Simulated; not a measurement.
# O6Cr2, PBE: a self-consistent calculation at fixed positions

Program: an electronic-structure code (development build), plane waves with its own PAW datasets. The cell is strained, with displaced atoms. It was generated, and needn't be a real material.

## Input

Lengths are in Å, energies in eV and positions fractional. Keys for the starting density, mixing and convergence are left out.

```yaml
crystal:
  lattice:
    - [2.54290699, 4.4337702, -0.06040976]
    - [2.38226156, -4.34386357, 0.04577744]
    - [0.01754717, 0.07126717, -5.95992673]
  atoms:
    - { symbol: O, position: [0.13528576, 0.45571205, 0.74504053] }
    - { symbol: O, position: [0.45981009, 0.13568522, 0.26095033] }
    - { symbol: Cr, position: [0.90793766, 0.09778548, 0.73509572] }
    - { symbol: Cr, position: [0.09429033, 0.89029807, 0.26298345] }
    - { symbol: O, position: [0.87621534, 0.90215658, 0.99043521] }
    - { symbol: O, position: [0.86965607, 0.85730852, 0.50976526] }
    - { symbol: O, position: [0.67389167, 0.19889042, 0.74364655] }
    - { symbol: O, position: [0.18939116, 0.65587514, 0.24398944] }
kpoints:
  mp_grid: { grid: [4, 4, 3], shift: [0.5, 0.5, 0.0] }
magnetization:
  spin_polarized: true
  magnetic_field: 5.85
scf:
  occupations: { method: fermi_dirac, width: 0.0372 }
hamiltonian:
  pseudopotentials: { kind: paw }
  xc: pbe
basis:
  ecutwfc: 420
```

## Result

- Free energy: -10154.5040 eV per cell, -1269.3130 eV per atom (its zero depends on the PAW datasets)
- Energy extrapolated to zero smearing: -10154.5040 eV per cell
- Valence electrons: 64
- k-points at the start of the run: 24
- Spin: collinear, with every site's spin moment under 0.01 μB

Electrons near each atom are the smooth valence density's integral over a sphere (radii in Å: O 0.95, Cr 1.40). The spheres may overlap, only waves up to 11 Å⁻¹ are summed, and the values aren't ionic charges.

| Atom | Electrons |
|---|---|
| O 1 | 5.75 |
| O 2 | 5.60 |
| Cr 3 | 17.15 |
| Cr 4 | 16.31 |
| O 5 | 5.60 |
| O 6 | 5.73 |
| O 7 | 5.77 |
| O 8 | 5.83 |

Long-wave Fourier components of the smooth valence density, as its integral over the cell times exp(-iG·r), in electrons:

| h k l | d, Å | Re | Im |
|---|---|---|---|
| 0 0 1 | 5.959 | -2.64 | 0.78 |
| 1 -1 0 | 4.386 | 2.83 | 0.48 |
| 1 0 0 | 4.361 | 23.5 | 2.02 |
| 0 1 0 | 4.228 | 21.9 | 1.76 |
| 1 -1 1 | 3.573 | -26.3 | 2.78 |
| 1 0 1 | 3.547 | -18.7 | 4.04 |
| 1 -1 -1 | 3.493 | 25.3 | -0.12 |
| 1 0 -1 | 3.492 | 16.7 | -4.66 |
| 0 1 -1 | 3.459 | -18.4 | 2.39 |
| 0 1 1 | 3.437 | 17.0 | -3.08 |
| 0 0 2 | 2.979 | -26.6 | -0.55 |
| 2 -1 0 | 2.555 | 4.93 | 14.0 |
| 1 -1 2 | 2.492 | 16.6 | 0.61 |
| 1 0 2 | 2.479 | -4.82 | 8.78 |

This state isn't known to be the ground state.
